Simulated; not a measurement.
# Ti4Zr6Ga6, a composed functional: a self-consistent calculation at fixed positions

Program: an electronic-structure code (development build), plane waves with its own PAW datasets. The cell is strained, with displaced atoms. It was generated, and needn't be a real material.

## Input

Lengths are in Å, energies in eV and positions fractional. Keys for the starting density, mixing and convergence are left out.

```yaml
crystal:
  lattice:
    - [7.820225, 0.021715, -0.008146]
    - [-3.891306, 6.760582, -0.007777]
    - [-0.005666, -0.009517, 5.423812]
  atoms:
    - { symbol: Ti, position: [0.317057, 0.642409, 0.984491] }
    - { symbol: Ti, position: [0.635244, 0.314156, 0.506025] }
    - { symbol: Ti, position: [0.693908, 0.336874, 0.984986] }
    - { symbol: Ti, position: [0.331026, 0.631115, 0.513988] }
    - { symbol: Zr, position: [0.266816, 0.009127, 0.299286] }
    - { symbol: Zr, position: [0.234203, 0.240093, 0.77469] }
    - { symbol: Zr, position: [0.977482, 0.25144, 0.268547] }
    - { symbol: Zr, position: [0.75206, 0.990965, 0.774655] }
    - { symbol: Zr, position: [0.767603, 0.773635, 0.228857] }
    - { symbol: Zr, position: [0.967301, 0.737488, 0.746522] }
    - { symbol: Ga, position: [0.6384, 0.033359, 0.234063] }
    - { symbol: Ga, position: [0.603613, 0.610861, 0.750099] }
    - { symbol: Ga, position: [0.970047, 0.583698, 0.242349] }
    - { symbol: Ga, position: [0.411334, 0.012113, 0.770912] }
    - { symbol: Ga, position: [0.401526, 0.406927, 0.22208] }
    - { symbol: Ga, position: [0.989364, 0.408783, 0.728319] }
kpoints:
  mp_grid: { grid: [3, 3, 4], shift: [0.0, 0.0, 0.0] }
magnetization:
  spin_polarized: false
scf:
  occupations: { method: gaussian, width: 0.0784 }
  lower_state_search: "off"
hamiltonian:
  pseudopotentials: { kind: paw }
  xc: { exchange: { rpw86: 0.16, rpbe: 0.84 }, correlation: lyp }
basis:
  ecutwfc: 420
```

## Result

- Free energy: -57953.6650 eV per cell, -3622.1041 eV per atom (its zero depends on the PAW datasets)
- Energy extrapolated to zero smearing: -57953.6362 eV per cell
- Valence electrons: 198
- k-points at the start of the run: 19
- Spin: not polarised

Electrons near each atom are the smooth valence density's integral over a sphere (radii in Å: Ti 1.40, Zr 1.40, Ga 1.40). The spheres may overlap, only waves up to 11 Å⁻¹ are summed, and the values aren't ionic charges.

| Atom | Electrons |
|---|---|
| Ti 1 | 10.98 |
| Ti 2 | 11.05 |
| Ti 3 | 11.17 |
| Ti 4 | 11.01 |
| Zr 5 | 10.02 |
| Zr 6 | 10.06 |
| Zr 7 | 10.25 |
| Zr 8 | 10.17 |
| Zr 9 | 10.12 |
| Zr 10 | 10.17 |
| Ga 11 | 12.67 |
| Ga 12 | 12.63 |
| Ga 13 | 12.51 |
| Ga 14 | 12.43 |
| Ga 15 | 12.46 |
| Ga 16 | 12.59 |

Long-wave Fourier components of the smooth valence density, as its integral over the cell times exp(-iG·r), in electrons:

| h k l | d, Å | Re | Im |
|---|---|---|---|
| 1 0 0 | 6.788 | -12.5 | 8.81 |
| 0 1 0 | 6.771 | -18.0 | -5.78 |
| 1 -1 0 | 6.756 | -13.7 | 1.60 |
| 0 0 1 | 5.424 | 3.63 | 3.66 |
| 1 0 -1 | 4.245 | -3.99 | 6.28 |
| 0 1 -1 | 4.240 | 4.40 | 3.16 |
| 1 0 1 | 4.230 | 1.33 | 1.25 |
| 1 -1 -1 | 4.229 | 0.13 | 1.82 |
| 1 -1 1 | 4.229 | 0.73 | 3.19 |
| 0 1 1 | 4.226 | -4.29 | -0.04 |
| 1 1 0 | 3.919 | -10.1 | 7.17 |
| 2 -1 0 | 3.910 | -7.53 | -4.53 |
| 1 -2 0 | 3.900 | -4.05 | -11.7 |
| 2 0 0 | 3.394 | -3.66 | 10.0 |

This state isn't known to be the ground state.
